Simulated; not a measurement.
# Sr2Se2O6, r2SCAN: a self-consistent calculation at fixed positions

Program: an electronic-structure code (development build), plane waves with its own PAW datasets. The cell is a slab in vacuum. It was generated, and needn't be a real material.

## Input

Lengths are in Å, energies in eV and positions fractional. Keys for the starting density, mixing and convergence are left out.

```yaml
crystal:
  lattice:
    - [5.498017, 0.0, 0.0]
    - [0.153898, -6.621102, 0.0]
    - [0.0, 0.0, 19.75184403]
  atoms:
    - { symbol: Sr, position: [0.278612, 0.554819, 0.56966043] }
    - { symbol: Sr, position: [0.748844, 0.268053, 0.4306746] }
    - { symbol: Se, position: [0.254253, 0.053986, 0.51427198] }
    - { symbol: Se, position: [0.763481, 0.772264, 0.48653841] }
    - { symbol: O, position: [0.240773, 0.077635, 0.43033957] }
    - { symbol: O, position: [0.765768, 0.739375, 0.5633971] }
    - { symbol: O, position: [0.51412, 0.216869, 0.53087741] }
    - { symbol: O, position: [0.991406, 0.619506, 0.46249097] }
    - { symbol: O, position: [0.525716, 0.616927, 0.46242283] }
    - { symbol: O, position: [0.041171, 0.209018, 0.5340038] }
kpoints:
  mp_grid: { grid: [4, 3, 1], shift: [0.5, 0.5, 0.0] }
magnetization:
  spin_polarized: false
scf:
  occupations: { method: fermi_dirac }
  lower_state_search: "off"
hamiltonian:
  pseudopotentials: { kind: paw }
  xc: r2scan
efield:
  axis: 3
  dipole_correction: true
basis:
  ecutwfc: 500
```

## Result

- Free energy: -21477.9432 eV per cell, -2147.7943 eV per atom (its zero depends on the PAW datasets)
- Energy extrapolated to zero smearing: -21477.9432 eV per cell
- Valence electrons: 88
- k-points at the start of the run: 6
- Spin: not polarised

Electrons near each atom are the smooth valence density's integral over a sphere (radii in Å: Sr 1.40, Se 1.40, O 0.95). The spheres may overlap, only waves up to 11 Å⁻¹ are summed, and the values aren't ionic charges.

| Atom | Electrons |
|---|---|
| Sr 1 | 7.92 |
| Sr 2 | 7.96 |
| Se 3 | 17.07 |
| Se 4 | 17.61 |
| O 5 | 5.77 |
| O 6 | 5.98 |
| O 7 | 5.68 |
| O 8 | 5.81 |
| O 9 | 5.74 |
| O 10 | 5.91 |

Long-wave Fourier components of the smooth valence density, as its integral over the cell times exp(-iG·r), in electrons:

| h k l | d, Å | Re | Im |
|---|---|---|---|
| 0 0 1 | 19.752 | -83.5 | -0.54 |
| 0 0 2 | 9.876 | 71.2 | 0.89 |
| 0 1 0 | 6.621 | 6.11 | 3.93 |
| 0 0 3 | 6.584 | -54.0 | -0.92 |
| 0 1 1 | 6.278 | -8.32 | -5.50 |
| 0 1 -1 | 6.278 | -4.63 | -2.77 |
| 0 1 2 | 5.500 | 9.81 | 6.50 |
| 0 1 -2 | 5.500 | 5.05 | 2.85 |
| 1 0 0 | 5.497 | 0.17 | 0.35 |
| 1 0 1 | 5.295 | 3.81 | -0.94 |
| 1 0 -1 | 5.295 | -4.20 | 0.08 |
| 0 0 4 | 4.938 | 35.5 | 0.60 |
| 1 0 2 | 4.803 | -7.08 | 1.53 |
| 1 0 -2 | 4.803 | 7.62 | -0.27 |

This state isn't known to be the ground state.
